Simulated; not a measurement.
# Pb8Ga2Rh, PBE: a self-consistent calculation at fixed positions

Program: an electronic-structure code (development build), plane waves with its own PAW datasets. The cell is a known structure type with other elements put in, then strained and with its atoms displaced. It was generated, and needn't be a real material.

## Input

Lengths are in Å, energies in eV and positions fractional. Keys for the starting density, mixing and convergence are left out.

```yaml
crystal:
  lattice:
    - [6.232995, 3.884901, 0.002987]
    - [6.232722, -3.884462, 0.004707]
    - [0.644494, 0.001547, -6.88227]
  atoms:
    - { symbol: Pb, position: [0.162749, 0.16486, 0.354209] }
    - { symbol: Pb, position: [0.84475, 0.827844, 0.656028] }
    - { symbol: Pb, position: [0.331065, 0.907086, 0.846668] }
    - { symbol: Pb, position: [0.107348, 0.670706, 0.145964] }
    - { symbol: Pb, position: [0.661469, 0.104789, 0.144143] }
    - { symbol: Pb, position: [0.903476, 0.316169, 0.844393] }
    - { symbol: Pb, position: [0.378577, 0.385671, 0.689551] }
    - { symbol: Pb, position: [0.607949, 0.608588, 0.319697] }
    - { symbol: Ga, position: [0.204532, 0.208381, 0.665889] }
    - { symbol: Ga, position: [0.787965, 0.7897, 0.347449] }
    - { symbol: Rh, position: [0.992306, 0.007739, 0.007185] }
kpoints:
  mp_grid: { grid: [3, 3, 3], shift: [0.5, 0.5, 0.0] }
magnetization:
  spin_polarized: false
scf:
  occupations: { method: fermi_dirac }
  lower_state_search: "off"
hamiltonian:
  pseudopotentials: { kind: paw }
  xc: pbe
basis:
  ecutwfc: 420
```

## Result

- Free energy: -109206.4858 eV per cell, -9927.8623 eV per atom (its zero depends on the PAW datasets)
- Energy extrapolated to zero smearing: -109206.3946 eV per cell
- Valence electrons: 155
- k-points at the start of the run: 14
- Spin: not polarised

Electrons near each atom are the smooth valence density's integral over a sphere (radii in Å: Pb 1.40, Ga 1.40, Rh 1.40). The spheres may overlap, only waves up to 11 Å⁻¹ are summed, and the values aren't ionic charges.

| Atom | Electrons |
|---|---|
| Pb 1 | 12.08 |
| Pb 2 | 12.08 |
| Pb 3 | 12.26 |
| Pb 4 | 12.21 |
| Pb 5 | 12.24 |
| Pb 6 | 12.39 |
| Pb 7 | 12.15 |
| Pb 8 | 12.10 |
| Ga 9 | 13.31 |
| Ga 10 | 12.91 |
| Rh 11 | 17.03 |

Long-wave Fourier components of the smooth valence density, as its integral over the cell times exp(-iG·r), in electrons:

| h k l | d, Å | Re | Im |
|---|---|---|---|
| 0 0 1 | 6.883 | 7.40 | 1.44 |
| 1 0 0 | 6.586 | 23.5 | -1.13 |
| 0 1 0 | 6.585 | 23.6 | -1.94 |
| 1 1 0 | 6.206 | -6.37 | -0.39 |
| 1 0 1 | 4.881 | 35.1 | 1.66 |
| 0 1 1 | 4.879 | 37.4 | -1.18 |
| 1 1 1 | 4.837 | 41.2 | -0.22 |
| 0 1 -1 | 4.646 | -4.75 | -2.36 |
| 1 0 -1 | 4.645 | -6.50 | -1.61 |
| 1 1 -1 | 4.410 | 22.8 | 3.83 |
| 1 -1 0 | 3.885 | 37.1 | 1.42 |
| 2 1 0 | 3.652 | -12.9 | 0.77 |
| 1 2 0 | 3.652 | -15.6 | -2.20 |
| 0 0 2 | 3.441 | -23.7 | 0.02 |

This state isn't known to be the ground state.
